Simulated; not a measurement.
# Fe2Se8Mo6, r2SCAN: a self-consistent calculation at fixed positions

Program: an electronic-structure code (development build), plane waves with its own PAW datasets. The cell is a known structure type with other elements put in, at an estimated volume. It was generated, and needn't be a real material.

## Input

Lengths are in Å, energies in eV and positions fractional. Keys for the starting density, mixing and convergence are left out.

```yaml
crystal:
  lattice:
    - [6.766907, 0.0, 0.0]
    - [-0.156195, 6.727629, 0.0]
    - [-0.865232, -0.7183, 6.650646]
  atoms:
    - { symbol: Fe, position: [0.0951, 0.9997, 0.8431] }
    - { symbol: Fe, position: [0.9049, 0.0003, 0.1569] }
    - { symbol: Se, position: [0.1191, 0.733, 0.3634] }
    - { symbol: Se, position: [0.8809, 0.267, 0.6366] }
    - { symbol: Se, position: [0.2137, 0.2058, 0.1877] }
    - { symbol: Se, position: [0.7863, 0.7942, 0.8123] }
    - { symbol: Se, position: [0.3885, 0.143, 0.7227] }
    - { symbol: Se, position: [0.6115, 0.857, 0.2773] }
    - { symbol: Se, position: [0.728, 0.3609, 0.1381] }
    - { symbol: Se, position: [0.272, 0.6391, 0.8619] }
    - { symbol: Mo, position: [0.2241, 0.4155, 0.5373] }
    - { symbol: Mo, position: [0.7759, 0.5845, 0.4627] }
    - { symbol: Mo, position: [0.4019, 0.5429, 0.22] }
    - { symbol: Mo, position: [0.5981, 0.4571, 0.78] }
    - { symbol: Mo, position: [0.5491, 0.2225, 0.4087] }
    - { symbol: Mo, position: [0.4509, 0.7775, 0.5913] }
kpoints:
  mp_grid: { grid: [3, 3, 3], shift: [0.0, 0.5, 0.5] }
magnetization:
  spin_polarized: false
scf:
  occupations: { method: fermi_dirac }
  lower_state_search: "off"
hamiltonian:
  pseudopotentials: { kind: paw }
  xc: r2scan
basis:
  ecutwfc: 500
```

## Result

- Free energy: -82606.0584 eV per cell, -5162.8787 eV per atom (its zero depends on the PAW datasets)
- Energy extrapolated to zero smearing: -82605.8548 eV per cell
- Valence electrons: 244
- k-points at the start of the run: 14
- Spin: not polarised

Electrons near each atom are the smooth valence density's integral over a sphere (radii in Å: Fe 1.40, Se 1.40, Mo 1.40). The spheres may overlap, only waves up to 11 Å⁻¹ are summed, and the values aren't ionic charges.

| Atom | Electrons |
|---|---|
| Fe 1 | 15.41 |
| Fe 2 | 15.41 |
| Se 3 | 15.25 |
| Se 4 | 15.25 |
| Se 5 | 15.29 |
| Se 6 | 15.29 |
| Se 7 | 15.40 |
| Se 8 | 15.40 |
| Se 9 | 15.27 |
| Se 10 | 15.27 |
| Mo 11 | 12.83 |
| Mo 12 | 12.83 |
| Mo 13 | 12.85 |
| Mo 14 | 12.85 |
| Mo 15 | 12.87 |
| Mo 16 | 12.87 |

Long-wave Fourier components of the smooth valence density, as its integral over the cell times exp(-iG·r), in electrons:

| h k l | d, Å | Re | Im |
|---|---|---|---|
| 1 0 0 | 6.706 | -13.3 | 0.00 |
| 0 1 0 | 6.689 | -6.63 | 0.00 |
| 0 0 1 | 6.651 | -17.4 | 0.00 |
| 1 0 -1 | 5.067 | 5.70 | 0.00 |
| 0 1 -1 | 4.992 | 19.6 | 0.00 |
| 1 -1 0 | 4.826 | 23.7 | 0.00 |
| 1 1 0 | 4.651 | 21.1 | 0.00 |
| 0 1 1 | 4.482 | 14.7 | 0.00 |
| 1 0 1 | 4.440 | 21.8 | 0.00 |
| 1 1 -1 | 4.148 | 10.4 | 0.00 |
| 1 -1 -1 | 3.938 | 15.3 | 0.00 |
| 1 -1 1 | 3.875 | 35.5 | 0.00 |
| 1 1 1 | 3.545 | 36.5 | 0.00 |
| 2 0 0 | 3.353 | -25.3 | 0.00 |

This state isn't known to be the ground state.
